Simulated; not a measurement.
# In2Cs4Au4, r2SCAN: a self-consistent calculation at fixed positions

Program: an electronic-structure code (development build), plane waves with its own PAW datasets. The cell is a known structure type with other elements put in, at an estimated volume. It was generated, and needn't be a real material.

## Input

Lengths are in Å, energies in eV and positions fractional. Keys for the starting density, mixing and convergence are left out.

```yaml
crystal:
  lattice:
    - [8.544575, 0.0, 0.0]
    - [0.0, 8.544575, 0.0]
    - [0.0, 0.0, 4.074501]
  atoms:
    - { symbol: In, position: [0.0, 0.0, 0.0] }
    - { symbol: In, position: [0.5, 0.5, 0.0] }
    - { symbol: Cs, position: [0.1703, 0.6703, 0.5] }
    - { symbol: Cs, position: [0.3297, 0.1703, 0.5] }
    - { symbol: Cs, position: [0.8297, 0.3297, 0.5] }
    - { symbol: Cs, position: [0.6703, 0.8297, 0.5] }
    - { symbol: Au, position: [0.3717, 0.8717, 0.0] }
    - { symbol: Au, position: [0.1283, 0.3717, 0.0] }
    - { symbol: Au, position: [0.6283, 0.1283, 0.0] }
    - { symbol: Au, position: [0.8717, 0.6283, 0.0] }
kpoints:
  mp_grid: { grid: [2, 2, 5], shift: [0.0, 0.0, 0.0] }
magnetization:
  spin_polarized: false
scf:
  occupations: { method: fermi_dirac }
  lower_state_search: "off"
hamiltonian:
  pseudopotentials: { kind: paw }
  xc: r2scan
basis:
  ecutwfc: 500
```

## Result

- Free energy: -86620.9996 eV per cell, -8662.1000 eV per atom (its zero depends on the PAW datasets)
- Energy extrapolated to zero smearing: -86620.9381 eV per cell
- Valence electrons: 138
- k-points at the start of the run: 9
- Spin: not polarised

Electrons near each atom are the smooth valence density's integral over a sphere (radii in Å: In 1.40, Cs 1.40, Au 1.40). The spheres may overlap, only waves up to 11 Å⁻¹ are summed, and the values aren't ionic charges.

| Atom | Electrons |
|---|---|
| In 1 | 11.30 |
| In 2 | 11.30 |
| Cs 3 | 6.76 |
| Cs 4 | 6.76 |
| Cs 5 | 6.76 |
| Cs 6 | 6.76 |
| Au 7 | 17.88 |
| Au 8 | 17.88 |
| Au 9 | 17.88 |
| Au 10 | 17.88 |

Long-wave Fourier components of the smooth valence density, as its integral over the cell times exp(-iG·r), in electrons:

| h k l | d, Å | Re | Im |
|---|---|---|---|
| 1 1 0 | 6.042 | -16.1 | 0.00 |
| 1 -1 0 | 6.042 | -16.1 | 0.00 |
| 0 2 0 | 4.272 | 5.94 | 0.00 |
| 2 0 0 | 4.272 | 5.94 | 0.00 |
| 0 0 1 | 4.074 | 57.9 | 0.00 |
| 1 2 0 | 3.821 | 27.6 | 0.00 |
| 1 -2 0 | 3.821 | -27.6 | 0.00 |
| 2 1 0 | 3.821 | -27.6 | 0.00 |
| 2 -1 0 | 3.821 | 27.6 | 0.00 |
| 1 1 1 | 3.378 | -4.97 | 0.00 |
| 1 1 -1 | 3.378 | -4.97 | 0.00 |
| 1 -1 1 | 3.378 | -4.97 | 0.00 |
| 1 -1 -1 | 3.378 | -4.97 | 0.00 |
| 2 2 0 | 3.021 | 18.8 | 0.00 |

This state isn't known to be the ground state.
